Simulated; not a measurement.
# Ge4K4Br2, a composed functional: a self-consistent calculation at fixed positions

Program: an electronic-structure code (development build), plane waves with its own PAW datasets. The cell is a known structure type with other elements put in, then strained and with its atoms displaced. It was generated, and needn't be a real material.

## Input

Lengths are in Å, energies in eV and positions fractional. Keys for the starting density, mixing and convergence are left out.

```yaml
crystal:
  lattice:
    - [8.137646, 0.058264, -0.148722]
    - [0.058264, 8.353594, 0.139976]
    - [-0.087656, 0.082501, 4.775064]
  atoms:
    - { symbol: Ge, position: [0.380769, 0.881412, 0.000724] }
    - { symbol: Ge, position: [0.113397, 0.380681, 0.000181] }
    - { symbol: Ge, position: [0.618403, 0.123592, 0.993932] }
    - { symbol: Ge, position: [0.885387, 0.615569, 0.00052] }
    - { symbol: K, position: [0.177162, 0.678328, 0.491158] }
    - { symbol: K, position: [0.315818, 0.184498, 0.491714] }
    - { symbol: K, position: [0.820522, 0.322386, 0.493083] }
    - { symbol: K, position: [0.677497, 0.82165, 0.495726] }
    - { symbol: Br, position: [0.99763, 0.999095, 0.001996] }
    - { symbol: Br, position: [0.500973, 0.502959, 0.997026] }
kpoints:
  mp_grid: { grid: [1, 1, 2], shift: [0, 0, 0] }
magnetization:
  spin_polarized: false
scf:
  occupations: { method: fermi_dirac }
hamiltonian:
  pseudopotentials: { kind: paw }
  xc: { preset: r2scan0, exx: 0.098 }
basis:
  ecutwfc: 500
```

## Result

The hybrid ran on the mesh above. Its free energy and density were then corrected to a 3×2×4 mesh, by adding the change that an r2SCAN run showed between the two meshes.

- Free energy: -28966.0779 eV per cell, -2896.6078 eV per atom (its zero depends on the PAW datasets)
- Valence electrons: 106
- k-points at the start of the run: 2
- Spin: not polarised

Electrons near each atom are the smooth valence density's integral over a sphere (radii in Å: Ge 1.40, K 1.40, Br 1.40). The spheres may overlap, only waves up to 11 Å⁻¹ are summed, and the values aren't ionic charges.

| Atom | Electrons |
|---|---|
| Ge 1 | 12.57 |
| Ge 2 | 12.64 |
| Ge 3 | 12.57 |
| Ge 4 | 12.63 |
| K 5 | 7.82 |
| K 6 | 7.83 |
| K 7 | 7.82 |
| K 8 | 7.82 |
| Br 9 | 5.99 |
| Br 10 | 5.99 |

Long-wave Fourier components of the smooth valence density, as its integral over the cell times exp(-iG·r), in electrons:

| h k l | d, Å | Re | Im |
|---|---|---|---|
| 0 1 0 | 8.349 | -0.72 | -0.50 |
| 1 0 0 | 8.133 | 0.75 | 0.07 |
| 1 1 0 | 5.870 | -21.1 | -0.37 |
| 1 -1 0 | 5.782 | -22.0 | -0.07 |
| 0 0 1 | 4.771 | 30.1 | -0.84 |
| 0 1 1 | 4.205 | 0.14 | -0.02 |
| 1 0 -1 | 4.183 | 0.84 | 0.69 |
| 0 2 0 | 4.175 | -3.80 | 0.26 |
| 0 1 -1 | 4.082 | -0.41 | -0.48 |
| 2 0 0 | 4.066 | -2.18 | -0.34 |
| 1 0 1 | 4.050 | -0.21 | -0.35 |
| 1 -1 -1 | 3.774 | -11.6 | -0.44 |
| 1 2 0 | 3.737 | 13.1 | 0.38 |
| 1 1 -1 | 3.707 | -9.92 | -0.52 |

This state isn't known to be the ground state.
